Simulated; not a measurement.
# I4Mn2, PBE: a self-consistent calculation at fixed positions

Program: an electronic-structure code (development build), plane waves with its own PAW datasets. The cell is a crystal's, with a point defect. It was generated, and needn't be a real material.

## Input

Lengths are in Å, energies in eV and positions fractional. Keys for the starting density, mixing and convergence are left out.

```yaml
crystal:
  lattice:
    - [6.48448, 3.664308, -0.000722]
    - [-2.092682, 3.545124, 0.005842]
    - [4.2832, 0.067546, 7.017951]
  atoms:
    - { symbol: I, position: [0.986902, 0.011449, 0.996235] }
    - { symbol: Mn, position: [0.501191, 0.446468, 0.989623] }
    - { symbol: Mn, position: [0.027772, 0.609848, 0.26602] }
    - { symbol: I, position: [0.541148, 0.141779, 0.24419] }
    - { symbol: I, position: [0.451385, 0.869945, 0.756517] }
    - { symbol: I, position: [0.951614, 0.403347, 0.728559] }
kpoints:
  mp_grid: { grid: [3, 5, 3], shift: [0.0, 0.5, 0.0] }
magnetization:
  spin_polarized: false
scf:
  occupations: { method: fermi_dirac }
  lower_state_search: "off"
hamiltonian:
  pseudopotentials: { kind: paw }
  xc: pbe
total_charge: 2
basis:
  ecutwfc: 420
```

## Result

- Free energy: -37853.9086 eV per cell, -6308.9848 eV per atom (its zero depends on the PAW datasets)
- Energy extrapolated to zero smearing: -37853.5870 eV per cell
- Valence electrons: 96
- k-points at the start of the run: 23
- Spin: not polarised

Electrons near each atom are the smooth valence density's integral over a sphere (radii in Å: I 1.40, Mn 1.40). The spheres may overlap, only waves up to 11 Å⁻¹ are summed, and the values aren't ionic charges.

| Atom | Electrons |
|---|---|
| I 1 | 14.81 |
| Mn 2 | 13.73 |
| Mn 3 | 13.53 |
| I 4 | 14.84 |
| I 5 | 14.84 |
| I 6 | 14.89 |

Long-wave Fourier components of the smooth valence density, as its integral over the cell times exp(-iG·r), in electrons:

| h k l | d, Å | Re | Im |
|---|---|---|---|
| 0 0 1 | 7.021 | 26.6 | 2.69 |
| 1 0 0 | 6.579 | 0.11 | 2.73 |
| 1 0 1 | 6.579 | -1.67 | 1.43 |
| 1 0 -1 | 3.963 | -4.25 | 0.98 |
| 1 0 2 | 3.963 | 2.94 | -2.02 |
| 0 1 0 | 3.953 | -2.17 | -4.96 |
| 0 1 -1 | 3.947 | 7.56 | -3.88 |
| 2 0 1 | 3.723 | -1.76 | 0.58 |
| 1 -1 1 | 3.631 | 2.53 | -2.96 |
| 1 1 0 | 3.574 | -1.93 | 3.37 |
| 0 0 2 | 3.511 | -22.1 | 1.00 |
| 2 0 0 | 3.290 | 58.8 | 4.91 |
| 2 0 2 | 3.289 | -14.1 | -0.10 |
| 1 -1 0 | 3.229 | -16.9 | -5.11 |

This state isn't known to be the ground state.
